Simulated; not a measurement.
# NaBiSr2Cl6, PBE: a self-consistent calculation at fixed positions

Program: an electronic-structure code (development build), plane waves with its own PAW datasets. The cell is a known structure type with other elements put in, at an estimated volume. It was generated, and needn't be a real material.

## Input

Lengths are in Å, energies in eV and positions fractional. Keys for the starting density, mixing and convergence are left out.

```yaml
crystal:
  lattice:
    - [0.0, 5.263014, 5.263014]
    - [5.263014, 0.0, 5.263014]
    - [5.263014, 5.263014, 0.0]
  atoms:
    - { symbol: Na, position: [0.0, 0.0, 0.0] }
    - { symbol: Bi, position: [0.5, 0.5, 0.5] }
    - { symbol: Sr, position: [0.25, 0.25, 0.25] }
    - { symbol: Sr, position: [0.75, 0.75, 0.75] }
    - { symbol: Cl, position: [0.7477, 0.2523, 0.2523] }
    - { symbol: Cl, position: [0.2523, 0.7477, 0.2523] }
    - { symbol: Cl, position: [0.2523, 0.7477, 0.7477] }
    - { symbol: Cl, position: [0.7477, 0.2523, 0.7477] }
    - { symbol: Cl, position: [0.2523, 0.2523, 0.7477] }
    - { symbol: Cl, position: [0.7477, 0.7477, 0.2523] }
kpoints:
  mp_grid: { grid: [3, 3, 3], shift: [0.0, 0.0, 0.0] }
magnetization:
  spin_polarized: false
scf:
  occupations: { method: gaussian, width: 0.1436 }
  lower_state_search: "off"
hamiltonian:
  pseudopotentials: { kind: paw }
  xc: pbe
basis:
  ecutwfc: 420
```

## Result

- Free energy: -27460.3915 eV per cell, -2746.0392 eV per atom (its zero depends on the PAW datasets)
- Energy extrapolated to zero smearing: -27460.3818 eV per cell
- Valence electrons: 86
- k-points at the start of the run: 4
- Spin: not polarised

Electrons near each atom are the smooth valence density's integral over a sphere (radii in Å: Na 1.40, Bi 1.40, Sr 1.40, Cl 1.28). The spheres may overlap, only waves up to 11 Å⁻¹ are summed, and the values aren't ionic charges.

| Atom | Electrons |
|---|---|
| Na 1 | 8.42 |
| Bi 2 | 12.80 |
| Sr 3 | 7.86 |
| Sr 4 | 7.86 |
| Cl 5 | 6.23 |
| Cl 6 | 6.23 |
| Cl 7 | 6.23 |
| Cl 8 | 6.23 |
| Cl 9 | 6.23 |
| Cl 10 | 6.23 |

Long-wave Fourier components of the smooth valence density, as its integral over the cell times exp(-iG·r), in electrons:

| h k l | d, Å | Re | Im |
|---|---|---|---|
| 0 0 1 | 6.077 | -4.75 | 0.00 |
| 0 1 0 | 6.077 | -4.75 | 0.00 |
| 1 0 0 | 6.077 | -4.75 | 0.00 |
| 1 1 1 | 6.077 | -4.75 | 0.00 |
| 0 1 1 | 5.263 | 16.6 | 0.00 |
| 1 0 1 | 5.263 | 16.6 | 0.00 |
| 1 1 0 | 5.263 | 16.6 | 0.00 |
| 0 1 -1 | 3.721 | 18.9 | 0.00 |
| 1 0 -1 | 3.721 | 18.9 | 0.00 |
| 1 1 2 | 3.721 | 18.9 | 0.00 |
| 1 2 1 | 3.721 | 18.9 | 0.00 |
| 1 -1 0 | 3.721 | 18.9 | 0.00 |
| 2 1 1 | 3.721 | 18.9 | 0.00 |
| 0 1 2 | 3.174 | -1.40 | 0.00 |

This state isn't known to be the ground state.
